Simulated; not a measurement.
# B4P4, a composed functional: a self-consistent calculation at fixed positions

Program: an electronic-structure code (development build), plane waves with its own PAW datasets. The cell is disordered. It was generated, and needn't be a real material.

## Input

Lengths are in Å, energies in eV and positions fractional. Keys for the starting density, mixing and convergence are left out.

```yaml
crystal:
  lattice:
    - [4.837122, 0.100442, -0.134961]
    - [-0.027727, 4.702927, 1.305843]
    - [-0.560198, -0.519098, 4.01641]
  atoms:
    - { symbol: B, position: [0.249159, 0.020306, 0.693402] }
    - { symbol: B, position: [0.719782, 0.679007, 0.302384] }
    - { symbol: B, position: [0.35391, 0.43341, 0.284503] }
    - { symbol: B, position: [0.080007, 0.783216, 0.084223] }
    - { symbol: P, position: [0.053036, 0.45475, 0.717914] }
    - { symbol: P, position: [0.546027, 0.570453, 0.786484] }
    - { symbol: P, position: [0.722128, 0.042041, 0.719702] }
    - { symbol: P, position: [0.936497, 0.208197, 0.234236] }
kpoints:
  mp_grid: { grid: [4, 4, 5], shift: [0.0, 0.0, 0.0] }
magnetization:
  spin_polarized: false
scf:
  occupations: { method: fermi_dirac, width: 0.015 }
  lower_state_search: "off"
hamiltonian:
  pseudopotentials: { kind: paw }
  xc: { exchange: { rpbe: 0.87, slater: 0.13 }, correlation: lyp }
basis:
  ecutwfc: 420
```

## Result

- Free energy: -3623.3350 eV per cell, -452.9169 eV per atom (its zero depends on the PAW datasets)
- Energy extrapolated to zero smearing: -3623.3326 eV per cell
- Valence electrons: 32
- k-points at the start of the run: 42
- Spin: not polarised

Electrons near each atom are the smooth valence density's integral over a sphere (radii in Å: B 1.15, P 1.39). The spheres may overlap, only waves up to 11 Å⁻¹ are summed, and the values aren't ionic charges.

| Atom | Electrons |
|---|---|
| B 1 | 2.47 |
| B 2 | 2.56 |
| B 3 | 2.54 |
| B 4 | 2.55 |
| P 5 | 4.83 |
| P 6 | 4.71 |
| P 7 | 4.67 |
| P 8 | 4.78 |

Long-wave Fourier components of the smooth valence density, as its integral over the cell times exp(-iG·r), in electrons:

| h k l | d, Å | Re | Im |
|---|---|---|---|
| 0 1 0 | 4.830 | -2.43 | -0.64 |
| 1 0 0 | 4.770 | 2.61 | 1.56 |
| 0 0 1 | 3.989 | -0.19 | 2.48 |
| 1 1 0 | 3.448 | 0.94 | -0.68 |
| 1 0 -1 | 3.353 | 0.73 | 1.42 |
| 1 -1 0 | 3.342 | 1.75 | 2.91 |
| 0 1 1 | 3.320 | -0.23 | 2.12 |
| 1 -1 -1 | 2.892 | -0.12 | 1.12 |
| 0 1 -1 | 2.878 | -0.04 | 0.20 |
| 1 0 1 | 2.833 | 0.85 | -1.57 |
| 1 1 -1 | 2.634 | 1.03 | 1.35 |
| 1 1 1 | 2.584 | 1.62 | -0.37 |
| 0 2 0 | 2.415 | 1.44 | -1.11 |
| 2 0 0 | 2.385 | -0.10 | -0.87 |

This state isn't known to be the ground state.
